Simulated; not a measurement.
# Sn2Y2Au2, PBE: a self-consistent calculation at fixed positions

Program: an electronic-structure code (development build), plane waves with its own PAW datasets. The cell is strained, with displaced atoms. It was generated, and needn't be a real material.

## Input

Lengths are in Å, energies in eV and positions fractional. Keys for the starting density, mixing and convergence are left out.

```yaml
crystal:
  lattice:
    - [2.339717, 4.066789, -0.080936]
    - [-2.333594, 4.063254, 0.007011]
    - [-0.139877, -0.067882, 7.335211]
  atoms:
    - { symbol: Sn, position: [0.656614, 0.682916, 0.473345] }
    - { symbol: Sn, position: [0.319856, 0.343053, 0.983722] }
    - { symbol: "Y", position: [0.998602, 0.987789, 0.223374] }
    - { symbol: "Y", position: [0.002055, 0.996456, 0.751353] }
    - { symbol: Au, position: [0.658859, 0.68446, 0.062073] }
    - { symbol: Au, position: [0.31042, 0.333041, 0.555911] }
kpoints:
  mp_grid: { grid: [5, 5, 3], shift: [0.0, 0.0, 0.0] }
magnetization:
  spin_polarized: false
scf:
  occupations: { method: fermi_dirac }
  lower_state_search: "off"
hamiltonian:
  pseudopotentials: { kind: paw }
  xc: pbe
basis:
  ecutwfc: 420
```

## Result

- Free energy: -46049.1096 eV per cell, -7674.8516 eV per atom (its zero depends on the PAW datasets)
- Energy extrapolated to zero smearing: -46049.0897 eV per cell
- Valence electrons: 88
- k-points at the start of the run: 38
- Spin: not polarised

Electrons near each atom are the smooth valence density's integral over a sphere (radii in Å: Sn 1.40, Y 1.40, Au 1.40). The spheres may overlap, only waves up to 11 Å⁻¹ are summed, and the values aren't ionic charges.

| Atom | Electrons |
|---|---|
| Sn 1 | 12.38 |
| Sn 2 | 12.43 |
| Y 3 | 8.92 |
| Y 4 | 8.85 |
| Au 5 | 18.00 |
| Au 6 | 17.94 |

Long-wave Fourier components of the smooth valence density, as the integral over the cell of the density times exp(-iG·r), in electrons:

| h k l | d, Å | Re | Im |
|---|---|---|---|
| 0 0 1 | 7.330 | 1.49 | -1.31 |
| 1 1 0 | 4.064 | -13.7 | 0.06 |
| 1 0 0 | 4.052 | -9.15 | -2.07 |
| 0 1 0 | 4.048 | -8.80 | 2.20 |
| 0 0 2 | 3.665 | 25.9 | -15.4 |
| 1 0 -1 | 3.611 | -10.8 | 4.44 |
| 1 1 -1 | 3.583 | 11.7 | -4.73 |
| 0 1 1 | 3.580 | 12.3 | 6.12 |
| 1 1 1 | 3.527 | -7.36 | -3.93 |
| 0 1 -1 | 3.509 | -10.1 | 6.19 |
| 1 0 1 | 3.485 | 10.9 | 7.49 |
| 1 0 -2 | 2.777 | -22.8 | -5.11 |
| 0 1 2 | 2.750 | -23.1 | 2.90 |
| 1 1 -2 | 2.747 | -26.0 | -4.94 |

This state isn't known to be the ground state.
